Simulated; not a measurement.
# Ag2O4Fe2, PBE +U: a self-consistent calculation at fixed positions

Program: an electronic-structure code (development build), plane waves with its own PAW datasets. The cell matches entry 4331398 of the Crystallography Open Database, at 1.005 times its volume per atom.

## Input

Lengths are in Å, energies in eV and positions fractional. Keys for the starting density, mixing and convergence are left out.

```yaml
crystal:
  lattice:
    - [1.52189819, 0.87866572, 6.20624582]
    - [-3.04379637, 1.75733144, 12.41249164]
    - [0.0, -1.75734146, 6.20624582]
  atoms:
    - { symbol: Ag, position: [0.0, 0.0, 0.0] }
    - { symbol: Ag, position: [0.0, 0.5, 0.0] }
    - { symbol: O, position: [0.1112, 0.0556, 0.1112] }
    - { symbol: O, position: [0.1112, 0.5556, 0.1112] }
    - { symbol: O, position: [0.8888, 0.4444, 0.8888] }
    - { symbol: O, position: [0.8888, 0.9444, 0.8888] }
    - { symbol: Fe, position: [0.5, 0.25, 0.5] }
    - { symbol: Fe, position: [0.5, 0.75, 0.5] }
kpoints:
  mp_grid: { grid: [7, 4, 7], shift: [0.0, 0.0, 0.0] }
magnetization:
  spin_polarized: true
scf:
  occupations: { method: tetrahedron }
hamiltonian:
  pseudopotentials: { kind: paw }
  xc: pbe
  hubbard:
    projectors: all-electron-ortho-atomic
    sites: [{ species: Fe, l: d, u_eff: 3.92 }]
basis:
  ecutwfc: 420
```

## Result

- Free energy: -26405.2859 eV per cell, -3300.6607 eV per atom (its zero depends on the PAW datasets)
- Valence electrons: 94
- k-points at the start of the run: 99 (the crystal's symmetry wasn't imposed)
- Spin: collinear
- Total spin moment of the cell: about 0.0 μB

Electrons near each atom are the smooth valence density's integral over a sphere (radii in Å: Ag 1.40, O 0.95, Fe 1.40). The spheres may overlap, only waves up to 11 Å⁻¹ are summed, and the values aren't ionic charges. The spin moments are the program's own, from other spheres that don't overlap.

| Atom | Electrons | Spin moment, μB |
|---|---|---|
| Ag 1 | 18.14 | 0.00 |
| Ag 2 | 18.14 | 0.00 |
| O 3 | 5.72 | -0.09 |
| O 4 | 5.72 | 0.09 |
| O 5 | 5.72 | -0.09 |
| O 6 | 5.72 | 0.09 |
| Fe 7 | 15.70 | -3.91 |
| Fe 8 | 15.70 | 3.91 |

Long-wave Fourier components of the smooth valence density, as its integral over the cell times exp(-iG·r), in electrons:

| h k l | d, Å | Re | Im |
|---|---|---|---|
| 1 2 1 | 6.206 | -5.99 | 0.00 |
| 2 4 2 | 3.103 | 39.6 | 0.00 |
| 0 0 1 | 2.610 | 14.3 | 0.00 |
| 1 0 0 | 2.610 | 14.3 | 0.00 |
| 0 2 0 | 2.610 | 14.3 | 0.00 |
| 1 2 0 | 2.536 | 44.7 | 0.00 |
| 0 2 1 | 2.536 | 44.7 | 0.00 |
| 1 0 1 | 2.536 | 44.7 | 0.00 |
| 1 2 2 | 2.294 | 25.1 | 0.00 |
| 2 2 1 | 2.294 | 25.1 | 0.00 |
| 1 4 1 | 2.294 | 25.1 | 0.00 |
| 2 4 1 | 2.151 | -11.8 | 0.00 |
| 1 4 2 | 2.151 | -11.8 | 0.00 |
| 2 2 2 | 2.151 | -11.8 | 0.00 |

This state isn't known to be the ground state.
